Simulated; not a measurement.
# V2O8Cs4Na2, a composed functional: a self-consistent calculation at fixed positions

Program: an electronic-structure code (development build), plane waves with its own PAW datasets. The cell is strained, with displaced atoms. It was generated, and needn't be a real material.

## Input

Lengths are in Å, energies in eV and positions fractional. Keys for the starting density, mixing and convergence are left out.

```yaml
crystal:
  lattice:
    - [8.475532, 0.127526, -0.238503]
    - [0.094851, 6.30165, -0.015848]
    - [-0.462314, -0.019913, 6.165879]
  atoms:
    - { symbol: V, position: [0.240641, 0.249093, 0.293883] }
    - { symbol: V, position: [0.757745, 0.753951, 0.708077] }
    - { symbol: O, position: [0.446409, 0.250571, 0.304352] }
    - { symbol: O, position: [0.552506, 0.746979, 0.691093] }
    - { symbol: Cs, position: [0.503721, 0.253525, 0.799103] }
    - { symbol: Cs, position: [0.495235, 0.75338, 0.205559] }
    - { symbol: O, position: [0.178906, 0.250428, 0.544138] }
    - { symbol: O, position: [0.82487, 0.737772, 0.449143] }
    - { symbol: Na, position: [0.025524, 0.244955, 0.856267] }
    - { symbol: Na, position: [0.979579, 0.753174, 0.131407] }
    - { symbol: O, position: [0.832833, 0.529601, 0.851294] }
    - { symbol: O, position: [0.169642, 0.028285, 0.152015] }
    - { symbol: O, position: [0.171319, 0.468034, 0.151997] }
    - { symbol: O, position: [0.827108, 0.970465, 0.851414] }
    - { symbol: Cs, position: [0.817846, 0.252225, 0.345526] }
    - { symbol: Cs, position: [0.186342, 0.753361, 0.658779] }
kpoints:
  mp_grid: { grid: [2, 3, 3], shift: [0.0, 0.0, 0.5] }
magnetization:
  spin_polarized: false
scf:
  occupations: { method: fermi_dirac }
  lower_state_search: "off"
hamiltonian:
  pseudopotentials: { kind: paw }
  xc: { exchange: { rpw86: 0.45, pbe: 0.55 }, correlation: lda }
basis:
  ecutwfc: 420
```

## Result

- Free energy: -36572.6590 eV per cell, -2285.7912 eV per atom (its zero depends on the PAW datasets)
- Energy extrapolated to zero smearing: -36572.6590 eV per cell
- Valence electrons: 128
- k-points at the start of the run: 10
- Spin: not polarised

Electrons near each atom are the smooth valence density's integral over a sphere (radii in Å: V 1.40, O 0.95, Cs 1.40, Na 1.40). The spheres may overlap, only waves up to 11 Å⁻¹ are summed, and the values aren't ionic charges.

| Atom | Electrons |
|---|---|
| V 1 | 14.87 |
| V 2 | 14.56 |
| O 3 | 5.69 |
| O 4 | 5.69 |
| Cs 5 | 6.71 |
| Cs 6 | 6.71 |
| O 7 | 5.75 |
| O 8 | 5.69 |
| Na 9 | 8.31 |
| Na 10 | 8.33 |
| O 11 | 5.69 |
| O 12 | 5.71 |
| O 13 | 5.72 |
| O 14 | 5.72 |
| Cs 15 | 6.70 |
| Cs 16 | 6.70 |

Long-wave Fourier components of the smooth valence density, as its integral over the cell times exp(-iG·r), in electrons:

| h k l | d, Å | Re | Im |
|---|---|---|---|
| 1 0 0 | 8.431 | 14.3 | -0.50 |
| 0 1 0 | 6.300 | 0.22 | -0.06 |
| 0 0 1 | 6.150 | -0.46 | 0.01 |
| 1 0 -1 | 5.231 | 35.7 | 0.08 |
| 1 1 0 | 5.120 | -29.6 | -0.44 |
| 1 -1 0 | 4.976 | 30.0 | -0.23 |
| 1 0 1 | 4.742 | -17.2 | 0.24 |
| 0 1 -1 | 4.409 | 17.5 | 0.28 |
| 0 1 1 | 4.393 | -16.2 | 0.69 |
| 2 0 0 | 4.216 | -11.7 | -0.16 |
| 1 1 -1 | 4.068 | 0.96 | 0.85 |
| 1 -1 -1 | 3.982 | 0.55 | -0.55 |
| 1 1 1 | 3.814 | 14.9 | 1.51 |
| 1 -1 1 | 3.764 | -15.1 | -0.19 |

This state isn't known to be the ground state.
